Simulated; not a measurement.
# Mo, HSE06: a self-consistent calculation at fixed positions

Program: an electronic-structure code (development build), plane waves with its own PAW datasets. The cell matches entry 9011606 of the Crystallography Open Database, at 1.045 times its volume per atom.

## Input

Lengths are in Å, energies in eV and positions fractional. Keys for the starting density, mixing and convergence are left out.

```yaml
crystal:
  lattice:
    - [-1.59103515, 1.59103515, 1.59103515]
    - [1.59103515, -1.59103515, 1.59103515]
    - [1.59103515, 1.59103515, -1.59103515]
  atoms:
    - { symbol: Mo, position: [0.0, 0.0, 0.0] }
kpoints:
  mp_grid: { grid: [5, 5, 5], shift: [0, 0, 0] }
magnetization:
  spin_polarized: false
scf:
  occupations: { method: fermi_dirac }
hamiltonian:
  pseudopotentials: { kind: paw }
  xc: hse06
basis:
  ecutwfc: 420
```

## Result

The hybrid ran on the mesh above. Its free energy and density were then corrected to a 8×8×8 mesh, by adding the change that a PBE run showed between the two meshes.

- Free energy: -4957.9011 eV per cell, -4957.9011 eV per atom (its zero depends on the PAW datasets)
- Valence electrons: 14
- k-points at the start of the run: 10
- Spin: not polarised

Electrons near each atom are the smooth valence density's integral over a sphere (radii in Å: Mo 1.40). The spheres may overlap, only waves up to 11 Å⁻¹ are summed, and the values aren't ionic charges.

| Atom | Electrons |
|---|---|
| Mo 1 | 12.74 |

Long-wave Fourier components of the smooth valence density, as its integral over the cell times exp(-iG·r), in electrons:

| h k l | d, Å | Re | Im |
|---|---|---|---|
| 0 0 1 | 2.250 | 5.23 | 0.00 |
| 0 1 0 | 2.250 | 5.23 | 0.00 |
| 0 1 -1 | 2.250 | 5.23 | 0.00 |
| 1 0 0 | 2.250 | 5.23 | 0.00 |
| 1 0 -1 | 2.250 | 5.23 | 0.00 |
| 1 -1 0 | 2.250 | 5.23 | 0.00 |
| 1 1 -1 | 1.591 | 2.55 | 0.00 |
| 1 -1 1 | 1.591 | 2.55 | 0.00 |
| 1 -1 -1 | 1.591 | 2.55 | 0.00 |
| 0 1 1 | 1.299 | 1.36 | 0.00 |
| 0 1 -2 | 1.299 | 1.36 | 0.00 |
| 0 2 -1 | 1.299 | 1.36 | 0.00 |
| 1 0 1 | 1.299 | 1.36 | 0.00 |
| 1 0 -2 | 1.299 | 1.36 | 0.00 |

This state isn't known to be the ground state.
